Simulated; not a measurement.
# H6Sb2, LDA: a self-consistent calculation at fixed positions

Program: an electronic-structure code (development build), plane waves with its own PAW datasets. The cell is a known structure type with other elements put in, then strained and with its atoms displaced. It was generated, and needn't be a real material.

## Input

Lengths are in Å, energies in eV and positions fractional. Keys for the starting density, mixing and convergence are left out.

```yaml
crystal:
  lattice:
    - [4.570244, 0.012781, -0.014317]
    - [0.012781, 4.578877, 0.004895]
    - [-0.014317, 0.004895, 4.589461]
  atoms:
    - { symbol: H, position: [0.230854, 0.018857, 0.520443] }
    - { symbol: H, position: [0.519139, 0.739353, 0.979291] }
    - { symbol: H, position: [0.751613, 0.003834, 0.526083] }
    - { symbol: H, position: [0.534284, 0.304484, 0.972469] }
    - { symbol: H, position: [0.024335, 0.488913, 0.731601] }
    - { symbol: H, position: [0.004376, 0.491572, 0.276154] }
    - { symbol: Sb, position: [0.995108, 0.976791, 0.978871] }
    - { symbol: Sb, position: [0.517675, 0.46064, 0.49483] }
kpoints:
  mp_grid: { grid: [4, 4, 4], shift: [0.0, 0.0, 0.5] }
magnetization:
  spin_polarized: false
scf:
  occupations: { method: fermi_dirac }
  lower_state_search: "off"
hamiltonian:
  pseudopotentials: { kind: paw }
  xc: lda
basis:
  ecutwfc: 420
```

## Result

- Free energy: -12758.6890 eV per cell, -1594.8361 eV per atom (its zero depends on the PAW datasets)
- Energy extrapolated to zero smearing: -12758.6555 eV per cell
- Valence electrons: 36
- k-points at the start of the run: 32
- Spin: not polarised

Electrons near each atom are the smooth valence density's integral over a sphere (radii in Å: H 0.66, Sb 1.40). The spheres may overlap, only waves up to 11 Å⁻¹ are summed, and the values aren't ionic charges.

| Atom | Electrons |
|---|---|
| H 1 | 0.51 |
| H 2 | 0.50 |
| H 3 | 0.52 |
| H 4 | 0.51 |
| H 5 | 0.51 |
| H 6 | 0.50 |
| Sb 7 | 12.72 |
| Sb 8 | 12.74 |

Long-wave Fourier components of the smooth valence density, as its integral over the cell times exp(-iG·r), in electrons:

| h k l | d, Å | Re | Im |
|---|---|---|---|
| 0 0 1 | 4.589 | -0.32 | 1.66 |
| 0 1 0 | 4.579 | -0.12 | -1.32 |
| 1 0 0 | 4.570 | 0.21 | 1.76 |
| 1 0 -1 | 3.248 | 16.8 | -1.83 |
| 0 1 1 | 3.245 | 16.5 | 5.45 |
| 1 1 0 | 3.244 | 17.3 | 2.84 |
| 0 1 -1 | 3.238 | 16.9 | 2.10 |
| 1 0 1 | 3.228 | 16.8 | 0.83 |
| 1 -1 0 | 3.226 | 16.9 | -4.10 |
| 1 1 -1 | 2.652 | 0.53 | -0.60 |
| 1 -1 -1 | 2.646 | 0.62 | 0.98 |
| 1 1 1 | 2.645 | 0.01 | 1.04 |
| 1 -1 1 | 2.632 | 0.54 | 2.66 |
| 0 0 2 | 2.295 | 14.3 | 2.28 |

This state isn't known to be the ground state.
